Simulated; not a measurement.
# Cs2Br6Fe2, PBEsol: a self-consistent calculation at fixed positions

Program: an electronic-structure code (development build), plane waves with its own PAW datasets. The cell is a known structure type with other elements put in, then strained and with its atoms displaced. It was generated, and needn't be a real material.

## Input

Lengths are in Å, energies in eV and positions fractional. Keys for the starting density, mixing and convergence are left out.

```yaml
crystal:
  lattice:
    - [3.652634, 6.461936, 0.151805]
    - [-3.650763, 6.460856, 0.024216]
    - [0.106354, 0.084712, 6.426774]
  atoms:
    - { symbol: Cs, position: [0.330558, 0.31918, 0.727154] }
    - { symbol: Cs, position: [0.675621, 0.631623, 0.252349] }
    - { symbol: Br, position: [0.178842, 0.101153, 0.299831] }
    - { symbol: Br, position: [0.832083, 0.317007, 0.77283] }
    - { symbol: Br, position: [0.648081, 0.163067, 0.279951] }
    - { symbol: Br, position: [0.883775, 0.795335, 0.804559] }
    - { symbol: Br, position: [0.172214, 0.685484, 0.260196] }
    - { symbol: Br, position: [0.326575, 0.880144, 0.744108] }
    - { symbol: Fe, position: [0.019251, 0.951531, 0.001577] }
    - { symbol: Fe, position: [0.992441, 0.996026, 0.499718] }
kpoints:
  mp_grid: { grid: [3, 3, 3], shift: [0.0, 0.5, 0.5] }
magnetization:
  spin_polarized: false
scf:
  occupations: { method: fermi_dirac }
  lower_state_search: "off"
hamiltonian:
  pseudopotentials: { kind: paw }
  xc: pbesol
basis:
  ecutwfc: 420
```

## Result

- Free energy: -36494.6590 eV per cell, -3649.4659 eV per atom (its zero depends on the PAW datasets)
- Energy extrapolated to zero smearing: -36494.4838 eV per cell
- Valence electrons: 92
- k-points at the start of the run: 14
- Spin: not polarised

Electrons near each atom are the smooth valence density's integral over a sphere (radii in Å: Cs 1.40, Br 1.40, Fe 1.40). The spheres may overlap, only waves up to 11 Å⁻¹ are summed, and the values aren't ionic charges.

| Atom | Electrons |
|---|---|
| Cs 1 | 6.69 |
| Cs 2 | 6.68 |
| Br 3 | 6.16 |
| Br 4 | 6.04 |
| Br 5 | 6.03 |
| Br 6 | 6.14 |
| Br 7 | 6.13 |
| Br 8 | 6.06 |
| Fe 9 | 15.44 |
| Fe 10 | 15.46 |

Long-wave Fourier components of the smooth valence density, as the integral over the cell of the density times exp(-iG·r), in electrons:

| h k l | d, Å | Re | Im |
|---|---|---|---|
| 1 1 0 | 6.460 | 29.9 | 2.01 |
| 0 0 1 | 6.422 | -1.76 | -0.20 |
| 0 1 0 | 6.357 | 30.0 | 4.69 |
| 1 0 0 | 6.355 | 29.0 | -2.82 |
| 1 0 1 | 4.617 | 3.79 | 2.86 |
| 1 1 1 | 4.617 | -1.61 | -0.75 |
| 0 1 -1 | 4.555 | -4.91 | 6.79 |
| 1 1 -1 | 4.495 | 0.95 | 5.48 |
| 0 1 1 | 4.481 | 1.38 | 6.30 |
| 1 0 -1 | 4.423 | -0.27 | -0.75 |
| 1 2 0 | 3.710 | 24.5 | 5.14 |
| 2 1 0 | 3.709 | 26.1 | 3.34 |
| 1 -1 0 | 3.650 | 23.4 | -11.7 |
| 2 1 1 | 3.269 | -4.15 | 0.11 |

This state isn't known to be the ground state. Spin polarisation was switched off, and a magnetic state may lie much lower.
